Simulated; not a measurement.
# Ni2O4, PBE +U with spin-orbit coupling: a self-consistent calculation at fixed positions

Program: an electronic-structure code (development build), plane waves with its own PAW datasets. The cell is a known structure type with other elements put in, at an estimated volume. It was generated, and needn't be a real material.

## Input

Lengths are in Å, energies in eV and positions fractional. Keys for the starting density, mixing and convergence are left out.

```yaml
crystal:
  lattice:
    - [4.435066, 0.0, 0.0]
    - [0.0, 4.435066, 0.0]
    - [0.0, 0.0, 3.057448]
  atoms:
    - { symbol: Ni, position: [0.0, 0.0, 0.0], spin: 2, spin_axis: [1.0, 0.0, 0.0] }
    - { symbol: Ni, position: [0.5, 0.5, 0.5], spin: 2, spin_axis: [1.0, 0.0, 0.0] }
    - { symbol: O, position: [0.31, 0.31, 0.0] }
    - { symbol: O, position: [0.19, 0.81, 0.5] }
    - { symbol: O, position: [0.69, 0.69, 0.0] }
    - { symbol: O, position: [0.81, 0.19, 0.5] }
kpoints:
  mp_grid: { grid: [4, 4, 6], shift: [0.5, 0.5, 0.5] }
magnetization:
  noncollinear: true
  spin_orbit: true
scf:
  occupations: { method: fermi_dirac, width: 0.0483 }
hamiltonian:
  pseudopotentials: { kind: paw_fr }
  xc: pbe
  hubbard:
    sites: [{ species: Ni, l: d, u_eff: 1.92 }]
    projectors: all-electron-ortho-atomic
basis:
  ecutwfc: 420
```

## Result

- Free energy: -13940.7743 eV per cell, -2323.4624 eV per atom (its zero depends on the PAW datasets)
- Energy extrapolated to zero smearing: -13940.7520 eV per cell
- Valence electrons: 60
- k-points at the start of the run: 12
- Spin: spinor wavefunctions
- Total spin moment of the cell: about (1.3, 0.0, 0.0) μB

Electrons near each atom are the smooth valence density's integral over a sphere (radii in Å: Ni 1.38, O 0.95). The spheres may overlap, only waves up to 11 Å⁻¹ are summed, and the values aren't ionic charges. The spin moments are the program's own, under a smooth weight round each atom that overlaps its neighbours', so an atom can show some of a neighbour's spin and they needn't add up to the total.

| Atom | Electrons | Spin moment (x, y, z), μB |
|---|---|---|
| Ni 1 | 18.35 | 0.31, 0.00, 0.00 |
| Ni 2 | 18.35 | 0.31, 0.00, 0.00 |
| O 3 | 5.52 | 0.20, 0.00, 0.00 |
| O 4 | 5.52 | 0.20, 0.00, 0.00 |
| O 5 | 5.52 | 0.20, 0.00, 0.00 |
| O 6 | 5.52 | 0.20, 0.00, 0.00 |

Eigenvalues of the Hubbard occupation matrices (spin and orbital together):

- Ni 1 3d: 0.54 0.55 0.63 0.64 0.94 0.95 0.98 0.98 0.99 1.00
- Ni 2 3d: 0.54 0.55 0.63 0.64 0.94 0.95 0.98 0.98 0.99 1.00

Long-wave Fourier components of the smooth valence density, as the integral over the cell of the density times exp(-iG·r), in electrons:

| h k l | d, Å | Re | Im |
|---|---|---|---|
| 1 1 0 | 3.136 | 29.6 | 0.00 |
| 1 -1 0 | 3.136 | 29.6 | 0.00 |
| 0 1 1 | 2.517 | 18.8 | 0.00 |
| 0 1 -1 | 2.517 | 18.8 | 0.00 |
| 1 0 1 | 2.517 | 18.8 | 0.00 |
| 1 0 -1 | 2.517 | 18.8 | 0.00 |
| 0 2 0 | 2.217 | 12.8 | 0.00 |
| 2 0 0 | 2.217 | 12.8 | 0.00 |
| 1 1 1 | 2.189 | -11.4 | 0.00 |
| 1 1 -1 | 2.189 | -11.4 | 0.00 |
| 1 -1 1 | 2.189 | 11.4 | 0.00 |
| 1 -1 -1 | 2.189 | 11.4 | 0.00 |
| 1 2 0 | 1.983 | 7.47 | 0.00 |
| 1 -2 0 | 1.983 | -7.47 | 0.00 |

This state isn't known to be the ground state.
